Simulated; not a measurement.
# S5In2Zn2, PBE: a self-consistent calculation at fixed positions

Program: an electronic-structure code (development build), plane waves with its own PAW datasets. The cell matches entry 1539815 of the Crystallography Open Database, at 0.997 times its volume per atom.

## Input

Lengths are in Å, energies in eV and positions fractional. Keys for the starting density, mixing and convergence are left out.

```yaml
crystal:
  lattice:
    - [3.845804, 0.0, 0.0]
    - [-1.922902, 3.330566, 0.0]
    - [-1.922902, 1.110189, 15.406519]
  atoms:
    - { symbol: S, position: [0.607, 0.393, 0.821] }
    - { symbol: S, position: [0.469, 0.531, 0.407] }
    - { symbol: S, position: [0.744, 0.256, 0.232] }
    - { symbol: S, position: [0.005, 0.995, 0.015] }
    - { symbol: S, position: [0.868, 0.132, 0.604] }
    - { symbol: In, position: [0.106, 0.894, 0.318] }
    - { symbol: In, position: [0.921, 0.079, 0.763] }
    - { symbol: Zn, position: [0.691, 0.309, 0.073] }
    - { symbol: Zn, position: [0.521, 0.479, 0.563] }
kpoints:
  mp_grid: { grid: [5, 5, 2], shift: [0.5, 0.5, 0.0] }
magnetization:
  spin_polarized: false
scf:
  occupations: { method: fermi_dirac }
  lower_state_search: "off"
hamiltonian:
  pseudopotentials: { kind: paw }
  xc: pbe
basis:
  ecutwfc: 420
```

## Result

- Free energy: -22348.9771 eV per cell, -2483.2197 eV per atom (its zero depends on the PAW datasets)
- Energy extrapolated to zero smearing: -22348.9643 eV per cell
- Valence electrons: 80
- k-points at the start of the run: 18
- Spin: not polarised

Electrons near each atom are the smooth valence density's integral over a sphere (radii in Å: S 1.32, In 1.40, Zn 1.40). The spheres may overlap, only waves up to 11 Å⁻¹ are summed, and the values aren't ionic charges.

| Atom | Electrons |
|---|---|
| S 1 | 5.44 |
| S 2 | 5.39 |
| S 3 | 5.38 |
| S 4 | 5.29 |
| S 5 | 5.50 |
| In 6 | 11.47 |
| In 7 | 11.70 |
| Zn 8 | 11.27 |
| Zn 9 | 11.47 |

Long-wave Fourier components of the smooth valence density, as its integral over the cell times exp(-iG·r), in electrons:

| h k l | d, Å | Re | Im |
|---|---|---|---|
| 0 0 1 | 15.406 | -4.94 | -0.43 |
| 0 0 2 | 7.703 | -4.19 | -4.37 |
| 0 0 3 | 5.136 | 6.74 | -6.03 |
| 0 0 4 | 3.852 | 5.06 | -32.7 |
| 0 1 0 | 3.322 | 1.25 | -14.9 |
| 1 0 0 | 3.322 | 1.25 | 14.9 |
| 1 -1 -1 | 3.322 | 1.24 | -14.9 |
| 1 0 -1 | 3.296 | 11.7 | 8.52 |
| 0 1 1 | 3.296 | 11.7 | -8.52 |
| 1 -1 0 | 3.296 | 11.7 | -8.52 |
| 0 1 -1 | 3.200 | 0.41 | -8.16 |
| 1 0 1 | 3.200 | 0.41 | 8.16 |
| 1 -1 -2 | 3.200 | 0.40 | -8.16 |
| 0 1 2 | 3.133 | -26.9 | 6.16 |

This state isn't known to be the ground state.
